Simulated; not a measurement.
# H2F2Er2, PBE +U: a self-consistent calculation at fixed positions

Program: an electronic-structure code (development build), plane waves with its own PAW datasets. The cell is a known structure type with other elements put in, at an estimated volume. It was generated, and needn't be a real material.

## Input

Lengths are in Å, energies in eV and positions fractional. Keys for the starting density, mixing and convergence are left out.

```yaml
crystal:
  lattice:
    - [1.64682274, 2.85238009, 0.0]
    - [-1.64682274, 2.85238009, 0.0]
    - [-1.64682274, 0.95079073, 8.05690563]
  atoms:
    - { symbol: H, position: [0.198, 0.604, 0.594] }
    - { symbol: H, position: [0.802, 0.396, 0.406] }
    - { symbol: F, position: [0.3893, 0.2214, 0.1679] }
    - { symbol: F, position: [0.6107, 0.7786, 0.8321] }
    - { symbol: Er, position: [0.11723, 0.76554, 0.35169], spin: 3.0 }
    - { symbol: Er, position: [0.88277, 0.23446, 0.64831], spin: -3.0 }
kpoints:
  mp_grid: { grid: [6, 6, 3], shift: [0.0, 0.0, 0.5] }
magnetization:
  spin_polarized: true
scf:
  occupations: { method: fermi_dirac }
hamiltonian:
  pseudopotentials: { kind: paw }
  xc: pbe
  hubbard:
    projectors: all-electron-ortho-atomic
    sites: [{ species: Er, l: f, u_eff: 5.7 }]
basis:
  ecutwfc: 420
```

## Result

- Free energy: -25826.3503 eV per cell, -4304.3917 eV per atom (its zero depends on the PAW datasets)
- Energy extrapolated to zero smearing: -25826.3341 eV per cell
- Valence electrons: 60
- k-points at the start of the run: 34
- Spin: collinear
- Total spin moment of the cell: about 0.0 μB

Electrons near each atom are the smooth valence density's integral over a sphere (radii in Å: H 0.66, F 0.96, Er 1.40). The spheres may overlap, only waves up to 11 Å⁻¹ are summed, and the values aren't ionic charges. The spin moments are the program's own, from other spheres that don't overlap.

| Atom | Electrons | Spin moment, μB |
|---|---|---|
| H 1 | 0.84 | -0.01 |
| H 2 | 0.84 | 0.01 |
| F 3 | 6.67 | 0.00 |
| F 4 | 6.67 | 0.00 |
| Er 5 | 20.20 | 2.88 |
| Er 6 | 20.20 | -2.88 |

Long-wave Fourier components of the smooth valence density, as its integral over the cell times exp(-iG·r), in electrons:

| h k l | d, Å | Re | Im |
|---|---|---|---|
| 0 0 1 | 8.057 | -19.2 | 0.00 |
| 0 0 2 | 4.029 | -15.0 | 0.00 |
| 0 1 1 | 2.833 | 12.7 | 0.00 |
| 1 0 0 | 2.833 | 12.7 | 0.00 |
| 1 1 0 | 2.833 | 12.7 | 0.00 |
| 0 1 0 | 2.776 | 3.45 | 0.00 |
| 1 0 -1 | 2.776 | 3.45 | 0.00 |
| 1 1 1 | 2.776 | 3.45 | 0.00 |
| 0 0 3 | 2.686 | 15.1 | 0.00 |
| 0 1 2 | 2.579 | -34.3 | 0.00 |
| 1 0 1 | 2.579 | -34.3 | 0.00 |
| 1 1 -1 | 2.579 | -34.3 | 0.00 |
| 0 1 -1 | 2.457 | -10.9 | 0.00 |
| 1 0 -2 | 2.457 | -10.9 | 0.00 |

This state isn't known to be the ground state. An open f shell has many self-consistent states, and a run often ends in a higher one.
